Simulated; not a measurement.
# CuCrO2, a composed functional: a self-consistent calculation at fixed positions

Program: an electronic-structure code (development build), plane waves with its own PAW datasets. The cell is a known structure type with other elements put in, then strained and with its atoms displaced. It was generated, and needn't be a real material.

## Input

Lengths are in Å, energies in eV and positions fractional. Keys for the starting density, mixing and convergence are left out.

```yaml
crystal:
  lattice:
    - [0.673104, -2.779703, -0.002569]
    - [0.680008, -1.30593, -2.39903]
    - [5.432821, 2.837089, 0.020223]
  atoms:
    - { symbol: Cu, position: [0.023116, 0.95551, 0.979979], spin: 1.0 }
    - { symbol: Cr, position: [0.015819, 0.514796, 0.509044], spin: 3.0 }
    - { symbol: O, position: [0.215987, 0.87474, 0.349572] }
    - { symbol: O, position: [0.680764, 0.212523, 0.672913] }
kpoints:
  mp_grid: { grid: [7, 7, 3], shift: [0, 0, 0] }
magnetization:
  spin_polarized: true
scf:
  occupations: { method: fermi_dirac, width: 0.1191 }
hamiltonian:
  pseudopotentials: { kind: paw }
  xc: { preset: r2scan0, exx: 0.383 }
basis:
  ecutwfc: 500
```

## Result

- Free energy: -11144.9865 eV per cell, -2786.2466 eV per atom (its zero depends on the PAW datasets)
- Energy extrapolated to zero smearing: -11144.9865 eV per cell
- Valence electrons: 45
- k-points at the start of the run: 74
- Spin: collinear
- Total spin moment of the cell: about 3.0 μB

Electrons near each atom are the smooth valence density's integral over a sphere (radii in Å: Cu 1.40, Cr 1.40, O 0.95). The spheres may overlap, only waves up to 11 Å⁻¹ are summed, and the values aren't ionic charges. The spin moments are the program's own, from other spheres that don't overlap.

| Atom | Electrons | Spin moment, μB |
|---|---|---|
| Cu 1 | 18.58 | 0.01 |
| Cr 2 | 15.38 | 2.14 |
| O 3 | 5.92 | 0.03 |
| O 4 | 6.02 | 0.05 |

Long-wave Fourier components of the smooth valence density, as its integral over the cell times exp(-iG·r), in electrons:

| h k l | d, Å | Re | Im |
|---|---|---|---|
| 0 0 1 | 5.887 | -0.81 | 3.29 |
| 0 0 2 | 2.943 | 19.2 | 3.18 |
| 1 0 -1 | 2.442 | 11.2 | -0.45 |
| 1 1 0 | 2.439 | 11.5 | 3.62 |
| 0 1 0 | 2.399 | 8.24 | 3.29 |
| 1 1 -1 | 2.376 | 21.2 | -0.88 |
| 1 0 0 | 2.365 | 19.7 | -2.86 |
| 0 1 1 | 2.341 | 22.9 | 2.67 |
| 1 0 -2 | 2.160 | 13.3 | -7.21 |
| 1 1 1 | 2.148 | 12.5 | 1.49 |
| 0 1 -1 | 2.118 | 12.5 | 2.92 |
| 1 1 -2 | 2.024 | -0.55 | -1.91 |
| 1 0 1 | 2.010 | 0.34 | -0.43 |
| 0 1 2 | 2.005 | -2.23 | 9.73 |

This state isn't known to be the ground state. A hybrid can settle in a wrong state on a partly filled d or f shell, so these values are doubtful.
